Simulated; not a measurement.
# Fe4Rh4I4S4, a composed functional: a self-consistent calculation at fixed positions

Program: an electronic-structure code (development build), plane waves with its own PAW datasets. The cell is a known structure type with other elements put in, at an estimated volume. It was generated, and needn't be a real material.

## Input

Lengths are in Å, energies in eV and positions fractional. Keys for the starting density, mixing and convergence are left out.

```yaml
crystal:
  lattice:
    - [9.362091, 0.0, 0.0]
    - [0.0, 4.283328, 0.0]
    - [0.0, 0.0, 9.076579]
  atoms:
    - { symbol: Fe, position: [0.0685, 0.0, 0.2062] }
    - { symbol: Fe, position: [0.4315, 0.0, 0.2062] }
    - { symbol: Fe, position: [0.5685, 0.0, 0.7938] }
    - { symbol: Fe, position: [0.9315, 0.0, 0.7938] }
    - { symbol: Rh, position: [0.0, 0.5, 0.5] }
    - { symbol: Rh, position: [0.5, 0.5, 0.5] }
    - { symbol: I, position: [0.25, 0.0, 0.47294] }
    - { symbol: I, position: [0.75, 0.0, 0.52706] }
    - { symbol: I, position: [0.25, 0.0, 0.99202] }
    - { symbol: I, position: [0.75, 0.0, 0.00798] }
    - { symbol: Rh, position: [0.25, 0.5, 0.75868] }
    - { symbol: Rh, position: [0.75, 0.5, 0.24132] }
    - { symbol: S, position: [0.0168, 0.5, 0.7406] }
    - { symbol: S, position: [0.4832, 0.5, 0.7406] }
    - { symbol: S, position: [0.5168, 0.5, 0.2594] }
    - { symbol: S, position: [0.9832, 0.5, 0.2594] }
kpoints:
  mp_grid: { grid: [2, 4, 2], shift: [0.0, 0.0, 0.5] }
magnetization:
  spin_polarized: false
scf:
  occupations: { method: fermi_dirac, width: 0.0429 }
  lower_state_search: "off"
hamiltonian:
  pseudopotentials: { kind: paw }
  xc: { exchange: r2scan, correlation: pbe }
basis:
  ecutwfc: 500
```

## Result

- Free energy: -77325.2921 eV per cell, -4832.8308 eV per atom (its zero depends on the PAW datasets)
- Energy extrapolated to zero smearing: -77325.2331 eV per cell
- Valence electrons: 224
- k-points at the start of the run: 6
- Spin: not polarised

Electrons near each atom are the smooth valence density's integral over a sphere (radii in Å: Fe 1.40, Rh 1.40, I 1.40, S 1.32). The spheres may overlap, only waves up to 11 Å⁻¹ are summed, and the values aren't ionic charges.

| Atom | Electrons |
|---|---|
| Fe 1 | 15.37 |
| Fe 2 | 15.37 |
| Fe 3 | 15.37 |
| Fe 4 | 15.37 |
| Rh 5 | 16.35 |
| Rh 6 | 16.35 |
| I 7 | 14.98 |
| I 8 | 14.98 |
| I 9 | 15.09 |
| I 10 | 15.09 |
| Rh 11 | 16.38 |
| Rh 12 | 16.38 |
| S 13 | 5.81 |
| S 14 | 5.81 |
| S 15 | 5.81 |
| S 16 | 5.81 |

Long-wave Fourier components of the smooth valence density, as its integral over the cell times exp(-iG·r), in electrons:

| h k l | d, Å | Re | Im |
|---|---|---|---|
| 0 0 1 | 9.077 | -14.6 | 0.00 |
| 1 0 1 | 6.517 | 5.38 | 0.00 |
| 1 0 -1 | 6.517 | -5.38 | 0.00 |
| 2 0 0 | 4.681 | -1.07 | 0.00 |
| 0 0 2 | 4.538 | -11.7 | 0.00 |
| 0 1 0 | 4.283 | 34.5 | 0.00 |
| 2 0 1 | 4.160 | -19.8 | 0.00 |
| 2 0 -1 | 4.160 | -19.8 | 0.00 |
| 1 0 2 | 4.084 | 1.96 | 0.00 |
| 1 0 -2 | 4.084 | -1.96 | 0.00 |
| 0 1 1 | 3.874 | 39.1 | 0.00 |
| 0 1 -1 | 3.874 | 39.1 | 0.00 |
| 1 1 1 | 3.579 | -48.5 | 0.00 |
| 1 1 -1 | 3.579 | 48.5 | 0.00 |

This state isn't known to be the ground state.
